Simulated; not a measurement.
# As8Pa4, a composed functional: a self-consistent calculation at fixed positions

Program: an electronic-structure code (development build), plane waves with its own PAW datasets. The cell is strained, with displaced atoms. It was generated, and needn't be a real material.

## Input

Lengths are in Å, energies in eV and positions fractional. Keys for the starting density, mixing and convergence are left out.

```yaml
crystal:
  lattice:
    - [8.131508, -0.061059, 0.067445]
    - [-0.03053, 4.012528, -0.005979]
    - [0.069068, -0.012247, 8.38059]
  atoms:
    - { symbol: As, position: [0.986034, 0.513904, 0.327449] }
    - { symbol: As, position: [0.490401, 0.49746, 0.345324] }
    - { symbol: As, position: [0.253908, 0.992996, 0.669738] }
    - { symbol: As, position: [0.764879, 0.014014, 0.662782] }
    - { symbol: As, position: [0.994499, 0.0299, 0.000346] }
    - { symbol: As, position: [0.494434, 0.967814, 0.991793] }
    - { symbol: As, position: [0.254344, 0.499064, 0.010956] }
    - { symbol: As, position: [0.746214, 0.516483, 0.997504] }
    - { symbol: Pa, position: [0.996677, 0.490522, 0.73818] }
    - { symbol: Pa, position: [0.492787, 0.500183, 0.735975] }
    - { symbol: Pa, position: [0.253542, 0.995908, 0.2619] }
    - { symbol: Pa, position: [0.752348, 0.994377, 0.2671] }
kpoints:
  mp_grid: { grid: [3, 5, 2], shift: [0.5, 0.0, 0.0] }
magnetization:
  spin_polarized: false
scf:
  occupations: { method: fermi_dirac }
  lower_state_search: "off"
hamiltonian:
  pseudopotentials: { kind: paw }
  xc: { exchange: pbe, correlation: lda }
basis:
  ecutwfc: 420
```

## Result

- Free energy: -94173.5560 eV per cell, -7847.7963 eV per atom (its zero depends on the PAW datasets)
- Energy extrapolated to zero smearing: -94173.3768 eV per cell
- Valence electrons: 172
- k-points at the start of the run: 16
- Spin: not polarised

Electrons near each atom are the smooth valence density's integral over a sphere (radii in Å: As 1.40, Pa 1.40). The spheres may overlap, only waves up to 11 Å⁻¹ are summed, and the values aren't ionic charges.

| Atom | Electrons |
|---|---|
| As 1 | 14.30 |
| As 2 | 14.28 |
| As 3 | 14.30 |
| As 4 | 14.28 |
| As 5 | 14.18 |
| As 6 | 14.22 |
| As 7 | 14.22 |
| As 8 | 14.17 |
| Pa 9 | 9.75 |
| Pa 10 | 9.74 |
| Pa 11 | 9.74 |
| Pa 12 | 9.73 |

Long-wave Fourier components of the smooth valence density, as its integral over the cell times exp(-iG·r), in electrons:

| h k l | d, Å | Re | Im |
|---|---|---|---|
| 0 0 1 | 8.380 | 23.8 | 0.24 |
| 1 0 0 | 8.130 | 0.15 | 0.06 |
| 1 0 1 | 5.884 | 0.10 | -1.41 |
| 1 0 -1 | 5.787 | 0.46 | -0.28 |
| 0 0 2 | 4.190 | -4.75 | 0.48 |
| 2 0 0 | 4.065 | -0.10 | 9.66 |
| 0 1 0 | 4.012 | -0.40 | 1.66 |
| 1 0 2 | 3.750 | -5.21 | -2.05 |
| 1 0 -2 | 3.700 | -1.02 | 3.85 |
| 2 0 1 | 3.681 | 0.06 | -13.8 |
| 2 0 -1 | 3.634 | -0.41 | 10.9 |
| 0 1 -1 | 3.623 | -1.94 | -13.9 |
| 1 -1 0 | 3.620 | 1.16 | 3.53 |
| 0 1 1 | 3.615 | 1.61 | 16.2 |

This state isn't known to be the ground state.
